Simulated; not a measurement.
# Au4Cl4, a composed functional: a self-consistent calculation at fixed positions

Program: an electronic-structure code (development build), plane waves with its own PAW datasets. The cell is a known structure type with other elements put in, then strained and with its atoms displaced. It was generated, and needn't be a real material.

## Input

Lengths are in Å, energies in eV and positions fractional. Keys for the starting density, mixing and convergence are left out.

```yaml
crystal:
  lattice:
    - [5.511325, 0.035494, -0.029129]
    - [0.041783, 6.488513, -0.028313]
    - [-0.030891, -0.025505, 5.810188]
  atoms:
    - { symbol: Au, position: [0.270408, 0.982334, 0.236482] }
    - { symbol: Au, position: [0.759602, 0.001029, 0.244771] }
    - { symbol: Au, position: [0.253895, 0.489835, 0.738649] }
    - { symbol: Au, position: [0.754418, 0.52175, 0.735247] }
    - { symbol: Cl, position: [0.263781, 0.527347, 0.196836] }
    - { symbol: Cl, position: [0.762584, 0.470236, 0.195673] }
    - { symbol: Cl, position: [0.253045, 0.87349, 0.686013] }
    - { symbol: Cl, position: [0.759251, 0.131839, 0.658228] }
kpoints:
  mp_grid: { grid: [3, 3, 3], shift: [0.5, 0.5, 0.5] }
magnetization:
  spin_polarized: false
scf:
  occupations: { method: fermi_dirac, width: 0.1207 }
  lower_state_search: "off"
hamiltonian:
  pseudopotentials: { kind: paw }
  xc:
    exchange: { pbe: { weight: 1.0, kappa: 0.964, mu: 0.2115 } }
    correlation: { pbe: { weight: 1.0, beta: 0.0339 } }
basis:
  ecutwfc: 420
```

## Result

- Free energy: -57007.2438 eV per cell, -7125.9055 eV per atom (its zero depends on the PAW datasets)
- Energy extrapolated to zero smearing: -57007.1361 eV per cell
- Valence electrons: 104
- k-points at the start of the run: 14
- Spin: not polarised

Electrons near each atom are the smooth valence density's integral over a sphere (radii in Å: Au 1.40, Cl 1.28). The spheres may overlap, only waves up to 11 Å⁻¹ are summed, and the values aren't ionic charges.

| Atom | Electrons |
|---|---|
| Au 1 | 17.61 |
| Au 2 | 17.63 |
| Au 3 | 17.65 |
| Au 4 | 17.63 |
| Cl 5 | 6.04 |
| Cl 6 | 6.03 |
| Cl 7 | 6.09 |
| Cl 8 | 6.11 |

Long-wave Fourier components of the smooth valence density, as the integral over the cell of the density times exp(-iG·r), in electrons:

| h k l | d, Å | Re | Im |
|---|---|---|---|
| 0 1 0 | 6.488 | -3.43 | 2.76 |
| 0 0 1 | 5.810 | -2.37 | -0.83 |
| 1 0 0 | 5.511 | -0.87 | 0.09 |
| 0 1 -1 | 4.347 | -2.54 | 44.1 |
| 0 1 1 | 4.310 | -2.12 | -42.8 |
| 1 1 0 | 4.227 | 6.83 | -0.41 |
| 1 -1 0 | 4.174 | -8.51 | 0.70 |
| 1 0 -1 | 4.019 | -0.80 | -2.93 |
| 1 0 1 | 3.977 | 0.28 | -0.54 |
| 1 1 -1 | 3.441 | -2.36 | -1.46 |
| 1 1 1 | 3.396 | -1.85 | -0.09 |
| 1 -1 -1 | 3.394 | 1.18 | -1.95 |
| 1 -1 1 | 3.386 | 2.34 | 0.24 |
| 0 2 0 | 3.244 | 55.8 | 0.93 |

This state isn't known to be the ground state.
